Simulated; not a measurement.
# Cs2N2O6, r2SCAN: a self-consistent calculation at fixed positions

Program: an electronic-structure code (development build), plane waves with its own PAW datasets. The cell is strained, with displaced atoms. It was generated, and needn't be a real material.

## Input

Lengths are in Å, energies in eV and positions fractional. Keys for the starting density, mixing and convergence are left out.

```yaml
crystal:
  lattice:
    - [5.868061, 0.076172, 0.00729]
    - [0.067116, 5.17523, -0.05518]
    - [0.006217, -0.05341, 5.126418]
  atoms:
    - { symbol: Cs, position: [0.99893, 0.492404, 0.603713] }
    - { symbol: Cs, position: [0.490427, 0.025292, 0.375078] }
    - { symbol: "N", position: [0.00605, 0.967298, 0.99453] }
    - { symbol: "N", position: [0.50823, 0.473309, 0.998466] }
    - { symbol: O, position: [0.202796, 0.022436, 0.861041] }
    - { symbol: O, position: [0.829296, 0.996507, 0.908278] }
    - { symbol: O, position: [0.668969, 0.485953, 0.125785] }
    - { symbol: O, position: [0.308444, 0.4916, 0.132355] }
    - { symbol: O, position: [0.994184, 0.97847, 0.272214] }
    - { symbol: O, position: [0.512377, 0.511069, 0.760704] }
kpoints:
  mp_grid: { grid: [3, 4, 4], shift: [0.0, 0.5, 0.0] }
magnetization:
  spin_polarized: false
scf:
  occupations: { method: fermi_dirac }
  lower_state_search: "off"
hamiltonian:
  pseudopotentials: { kind: paw }
  xc: r2scan
basis:
  ecutwfc: 500
```

## Result

- Free energy: -15545.3932 eV per cell, -1554.5393 eV per atom (its zero depends on the PAW datasets)
- Energy extrapolated to zero smearing: -15545.3932 eV per cell
- Valence electrons: 64
- k-points at the start of the run: 24
- Spin: not polarised

Electrons near each atom are the smooth valence density's integral over a sphere (radii in Å: Cs 1.40, N 1.02, O 0.95). The spheres may overlap, only waves up to 11 Å⁻¹ are summed, and the values aren't ionic charges.

| Atom | Electrons |
|---|---|
| Cs 1 | 6.72 |
| Cs 2 | 6.73 |
| N 3 | 6.40 |
| N 4 | 6.92 |
| O 5 | 5.74 |
| O 6 | 6.25 |
| O 7 | 6.25 |
| O 8 | 5.82 |
| O 9 | 5.71 |
| O 10 | 6.03 |

Long-wave Fourier components of the smooth valence density, as the integral over the cell of the density times exp(-iG·r), in electrons:

| h k l | d, Å | Re | Im |
|---|---|---|---|
| 1 0 0 | 5.867 | -0.37 | -0.58 |
| 0 1 0 | 5.173 | -0.18 | -1.36 |
| 0 0 1 | 5.125 | 14.2 | -1.25 |
| 1 1 0 | 3.931 | 15.4 | 1.44 |
| 1 0 1 | 3.865 | -0.89 | 2.14 |
| 1 0 -1 | 3.854 | -1.90 | -0.81 |
| 1 -1 0 | 3.831 | 16.7 | -3.10 |
| 0 1 -1 | 3.680 | -0.10 | 1.55 |
| 0 1 1 | 3.603 | -0.30 | -1.72 |
| 1 1 -1 | 3.141 | 11.8 | 2.06 |
| 1 1 1 | 3.098 | 18.7 | 0.66 |
| 1 -1 1 | 3.095 | 15.9 | 0.06 |
| 1 -1 -1 | 3.043 | 15.3 | -0.77 |
| 2 0 0 | 2.933 | 8.23 | -0.07 |

This state isn't known to be the ground state.
